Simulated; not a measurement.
# Na2Mn2Cl8, LDA: a self-consistent calculation at fixed positions

Program: an electronic-structure code (development build), plane waves with its own PAW datasets. The cell is a known structure type with other elements put in, then strained and with its atoms displaced. It was generated, and needn't be a real material.

## Input

Lengths are in Å, energies in eV and positions fractional. Keys for the starting density, mixing and convergence are left out.

```yaml
crystal:
  lattice:
    - [7.066296, 0.021983, -0.002443]
    - [0.018686, 6.012868, -0.001916]
    - [-2.260475, -0.009163, 6.71245]
  atoms:
    - { symbol: Na, position: [0.501156, 0.497979, 0.008844] }
    - { symbol: Na, position: [0.490165, 0.975709, 0.504749] }
    - { symbol: Mn, position: [0.99729, 0.467876, 0.493059] }
    - { symbol: Mn, position: [0.976081, 0.000758, 0.99875] }
    - { symbol: Cl, position: [0.872754, 0.752519, 0.612879] }
    - { symbol: Cl, position: [0.121861, 0.254963, 0.817211] }
    - { symbol: Cl, position: [0.11973, 0.214318, 0.330151] }
    - { symbol: Cl, position: [0.86157, 0.744358, 0.158602] }
    - { symbol: Cl, position: [0.311655, 0.652314, 0.612525] }
    - { symbol: Cl, position: [0.680472, 0.15952, 0.879899] }
    - { symbol: Cl, position: [0.705753, 0.361836, 0.369032] }
    - { symbol: Cl, position: [0.305907, 0.845388, 0.11737] }
kpoints:
  mp_grid: { grid: [3, 3, 3], shift: [0.0, 0.5, 0.5] }
magnetization:
  spin_polarized: false
scf:
  occupations: { method: fermi_dirac }
  lower_state_search: "off"
hamiltonian:
  pseudopotentials: { kind: paw }
  xc: lda
basis:
  ecutwfc: 420
```

## Result

- Free energy: -18978.0179 eV per cell, -1581.5015 eV per atom (its zero depends on the PAW datasets)
- Energy extrapolated to zero smearing: -18977.6828 eV per cell
- Valence electrons: 104
- k-points at the start of the run: 14
- Spin: not polarised

Electrons near each atom are the smooth valence density's integral over a sphere (radii in Å: Na 1.40, Mn 1.40, Cl 1.28). The spheres may overlap, only waves up to 11 Å⁻¹ are summed, and the values aren't ionic charges.

| Atom | Electrons |
|---|---|
| Na 1 | 8.28 |
| Na 2 | 8.27 |
| Mn 3 | 14.79 |
| Mn 4 | 14.43 |
| Cl 5 | 6.18 |
| Cl 6 | 6.12 |
| Cl 7 | 6.17 |
| Cl 8 | 6.17 |
| Cl 9 | 6.17 |
| Cl 10 | 6.21 |
| Cl 11 | 6.29 |
| Cl 12 | 6.16 |

Long-wave Fourier components of the smooth valence density, as its integral over the cell times exp(-iG·r), in electrons:

| h k l | d, Å | Re | Im |
|---|---|---|---|
| 0 0 1 | 6.712 | -1.58 | -2.01 |
| 1 0 0 | 6.696 | 19.1 | 2.40 |
| 0 1 0 | 6.013 | 0.46 | -1.10 |
| 1 0 -1 | 5.746 | -3.57 | 3.18 |
| 1 1 0 | 4.487 | 2.02 | -4.54 |
| 0 1 -1 | 4.480 | 16.0 | -0.93 |
| 0 1 1 | 4.477 | 18.6 | 0.52 |
| 1 -1 0 | 4.461 | -0.59 | 3.93 |
| 1 1 -1 | 4.165 | 43.7 | 6.58 |
| 1 -1 -1 | 4.143 | 41.9 | 0.09 |
| 1 0 1 | 4.127 | -0.43 | 0.72 |
| 1 0 -2 | 3.478 | 8.61 | 1.14 |
| 2 0 -1 | 3.471 | -1.78 | -0.58 |
| 1 1 1 | 3.407 | 26.6 | 5.44 |

This state isn't known to be the ground state.
